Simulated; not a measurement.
# La4H8, a composed functional: a self-consistent calculation at fixed positions

Program: an electronic-structure code (development build), plane waves with its own PAW datasets. The cell is a known structure type with other elements put in, at an estimated volume, with no exact symmetry. It was generated, and needn't be a real material.

## Input

Lengths are in Å, energies in eV and positions fractional. Keys for the starting density, mixing and convergence are left out.

```yaml
crystal:
  lattice:
    - [6.38157466, 0.02629437, -0.02750093]
    - [0.01594335, 3.86543315, -0.0227513]
    - [-0.03157321, -0.04307737, 7.29726517]
  atoms:
    - { symbol: La, position: [0.294017, 0.172256, 0.901089] }
    - { symbol: La, position: [0.254308, 0.779713, 0.404844] }
    - { symbol: La, position: [0.794908, 0.257835, 0.614578] }
    - { symbol: La, position: [0.779755, 0.739122, 0.091147] }
    - { symbol: H, position: [0.620482, 0.234048, 0.904163] }
    - { symbol: H, position: [0.862908, 0.702272, 0.438895] }
    - { symbol: H, position: [0.123986, 0.244038, 0.573583] }
    - { symbol: H, position: [0.36095, 0.740411, 0.094091] }
    - { symbol: H, position: [0.080947, 0.258846, 0.127057] }
    - { symbol: H, position: [0.464521, 0.792896, 0.647234] }
    - { symbol: H, position: [0.551567, 0.294381, 0.293285] }
    - { symbol: H, position: [0.932506, 0.766311, 0.859973] }
kpoints:
  mp_grid: { grid: [3, 5, 3], shift: [0.5, 0.5, 0.5] }
magnetization:
  spin_polarized: false
scf:
  occupations: { method: fermi_dirac }
  lower_state_search: "off"
hamiltonian:
  pseudopotentials: { kind: paw }
  xc: { exchange: r2scan, correlation: pbe }
basis:
  ecutwfc: 500
```

## Result

- Free energy: -25189.8212 eV per cell, -2099.1518 eV per atom (its zero depends on the PAW datasets)
- Energy extrapolated to zero smearing: -25189.7149 eV per cell
- Valence electrons: 52
- k-points at the start of the run: 23
- Spin: not polarised

Electrons near each atom are the smooth valence density's integral over a sphere (radii in Å: La 1.40, H 0.66). The spheres may overlap, only waves up to 11 Å⁻¹ are summed, and the values aren't ionic charges.

| Atom | Electrons |
|---|---|
| La 1 | 8.25 |
| La 2 | 8.19 |
| La 3 | 8.21 |
| La 4 | 8.23 |
| H 5 | 0.71 |
| H 6 | 0.68 |
| H 7 | 0.71 |
| H 8 | 0.68 |
| H 9 | 0.65 |
| H 10 | 0.65 |
| H 11 | 0.60 |
| H 12 | 0.70 |

Long-wave Fourier components of the smooth valence density, as its integral over the cell times exp(-iG·r), in electrons:

| h k l | d, Å | Re | Im |
|---|---|---|---|
| 0 0 1 | 7.297 | 0.99 | 1.24 |
| 1 0 0 | 6.381 | 1.29 | -0.16 |
| 1 0 -1 | 4.824 | -1.02 | 1.14 |
| 1 0 1 | 4.783 | -3.23 | 0.66 |
| 0 1 0 | 3.865 | 2.94 | 0.49 |
| 0 0 2 | 3.648 | 7.31 | -0.58 |
| 0 1 -1 | 3.432 | -8.84 | -1.58 |
| 0 1 1 | 3.399 | 11.1 | 1.57 |
| 1 1 0 | 3.318 | -0.66 | -3.21 |
| 1 -1 0 | 3.294 | -1.11 | -4.19 |
| 2 0 0 | 3.191 | -13.7 | 6.27 |
| 1 0 -2 | 3.179 | -11.9 | 2.11 |
| 1 0 2 | 3.156 | 13.9 | -3.70 |
| 1 1 -1 | 3.037 | -12.3 | 2.25 |

This state isn't known to be the ground state.
